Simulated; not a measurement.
# I6B2H2, r2SCAN with spin-orbit coupling: a self-consistent calculation at fixed positions

Program: an electronic-structure code (development build), plane waves with its own PAW datasets. The cell is a known structure type with other elements put in, at an estimated volume. It was generated, and needn't be a real material.

## Input

Lengths are in Å, energies in eV and positions fractional. Keys for the starting density, mixing and convergence are left out.

```yaml
crystal:
  lattice:
    - [3.46342, 5.998817, 0.0]
    - [-3.46342, 5.998817, 0.0]
    - [0.0, 0.0, 7.980836]
  atoms:
    - { symbol: I, position: [0.69118, 0.94259, 0.0] }
    - { symbol: I, position: [0.05741, 0.63377, 0.5] }
    - { symbol: I, position: [0.36623, 0.69118, 0.0] }
    - { symbol: I, position: [0.30882, 0.05741, 0.5] }
    - { symbol: I, position: [0.94259, 0.36623, 0.0] }
    - { symbol: I, position: [0.63377, 0.30882, 0.5] }
    - { symbol: B, position: [0.6667, 0.6666, 0.084] }
    - { symbol: B, position: [0.3334, 0.3333, 0.584] }
    - { symbol: H, position: [0.6667, 0.6666, 0.232] }
    - { symbol: H, position: [0.3334, 0.3333, 0.732] }
kpoints:
  mp_grid: { grid: [3, 3, 3], shift: [0.0, 0.0, 0.0] }
magnetization:
  noncollinear: true
  spin_orbit: true
scf:
  occupations: { method: fermi_dirac, width: 0.0109 }
hamiltonian:
  pseudopotentials: { kind: paw_fr }
  xc: r2scan
basis:
  ecutwfc: 500
```

## Result

- Free energy: -45439.9091 eV per cell, -4543.9909 eV per atom (its zero depends on the PAW datasets)
- Energy extrapolated to zero smearing: -45439.9037 eV per cell
- Valence electrons: 110
- k-points at the start of the run: 14
- Spin: spinor wavefunctions, with every site's spin moment under 0.01 μB

Electrons near each atom are the smooth valence density's integral over a sphere (radii in Å: I 1.40, B 1.15, H 0.66). The spheres may overlap, only waves up to 11 Å⁻¹ are summed, and the values aren't ionic charges.

| Atom | Electrons |
|---|---|
| I 1 | 15.14 |
| I 2 | 15.14 |
| I 3 | 15.14 |
| I 4 | 15.14 |
| I 5 | 15.14 |
| I 6 | 15.14 |
| B 7 | 3.34 |
| B 8 | 3.34 |
| H 9 | 0.80 |
| H 10 | 0.81 |

Long-wave Fourier components of the smooth valence density, as its integral over the cell times exp(-iG·r), in electrons:

| h k l | d, Å | Re | Im |
|---|---|---|---|
| 0 1 0 | 5.999 | -6.04 | 0.00 |
| 1 0 0 | 5.999 | -6.04 | 0.00 |
| 1 1 0 | 5.999 | -6.04 | 0.00 |
| 0 1 1 | 4.795 | 3.35 | 17.9 |
| 0 1 -1 | 4.795 | -3.35 | 17.9 |
| 1 0 1 | 4.795 | 3.35 | 17.9 |
| 1 0 -1 | 4.795 | -3.35 | 17.9 |
| 1 1 1 | 4.795 | -3.35 | -17.9 |
| 1 1 -1 | 4.795 | 3.35 | -17.9 |
| 0 0 2 | 3.990 | 73.8 | -3.78 |
| 1 -1 0 | 3.463 | -25.6 | 0.00 |
| 1 2 0 | 3.463 | -25.6 | 0.00 |
| 2 1 0 | 3.463 | -25.6 | 0.00 |
| 0 1 2 | 3.322 | -2.05 | 1.48 |

A later search on this cell and these settings reached a state 4.4 meV per atom lower, so the state above isn't the ground state.
